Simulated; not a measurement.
# Cu2S2, a composed functional: a self-consistent calculation at fixed positions

Program: an electronic-structure code (development build), plane waves with its own PAW datasets. The cell is a known structure type with other elements put in, at an estimated volume. It was generated, and needn't be a real material.

## Input

Lengths are in Å, energies in eV and positions fractional. Keys for the starting density, mixing and convergence are left out.

```yaml
crystal:
  lattice:
    - [1.83986415, 3.18673361, 0.0]
    - [-1.83986415, 3.18673361, 0.0]
    - [0.0, 0.0, 5.89295423]
  atoms:
    - { symbol: Cu, position: [0.33333, 0.33334, 0.0], spin: 1.0 }
    - { symbol: Cu, position: [0.66666, 0.66667, 0.5], spin: 1.0 }
    - { symbol: S, position: [0.33333, 0.33334, 0.3821] }
    - { symbol: S, position: [0.66666, 0.66667, 0.8821] }
kpoints:
  mp_grid: { grid: [6, 6, 3], shift: [0, 0, 0] }
magnetization:
  spin_polarized: true
scf:
  occupations: { method: fermi_dirac }
hamiltonian:
  pseudopotentials: { kind: paw }
  xc: { exchange: pbesol, correlation: pbesol, exx: { coeff: 0.306 } }
basis:
  ecutwfc: 420
```

## Result

- Free energy: -14984.4395 eV per cell, -3746.1099 eV per atom (its zero depends on the PAW datasets)
- Energy extrapolated to zero smearing: -14984.4304 eV per cell
- Valence electrons: 50
- k-points at the start of the run: 14
- Spin: collinear, with every site's spin moment under 0.01 μB

Electrons near each atom are the smooth valence density's integral over a sphere (radii in Å: Cu 1.40, S 1.32). The spheres may overlap, only waves up to 11 Å⁻¹ are summed, and the values aren't ionic charges.

| Atom | Electrons |
|---|---|
| Cu 1 | 18.94 |
| Cu 2 | 18.94 |
| S 3 | 5.44 |
| S 4 | 5.44 |

Long-wave Fourier components of the smooth valence density, as its integral over the cell times exp(-iG·r), in electrons:

| h k l | d, Å | Re | Im |
|---|---|---|---|
| 0 1 0 | 3.187 | -17.8 | 0.00 |
| 1 0 0 | 3.187 | -17.8 | 0.00 |
| 1 1 0 | 3.187 | -17.8 | 0.00 |
| 0 0 2 | 2.946 | 29.3 | 4.97 |
| 0 1 1 | 2.803 | -2.65 | -21.5 |
| 0 1 -1 | 2.803 | 2.65 | -21.5 |
| 1 0 1 | 2.803 | -2.65 | -21.5 |
| 1 0 -1 | 2.803 | 2.65 | -21.5 |
| 1 1 1 | 2.803 | 2.65 | 21.5 |
| 1 1 -1 | 2.803 | -2.65 | 21.5 |
| 0 1 2 | 2.163 | -12.2 | -1.10 |
| 0 1 -2 | 2.163 | -12.2 | 1.10 |
| 1 0 2 | 2.163 | -12.2 | -1.10 |
| 1 0 -2 | 2.163 | -12.2 | 1.10 |

A later search on this cell and these settings reached a state 23 meV per atom lower, so the state above isn't the ground state.
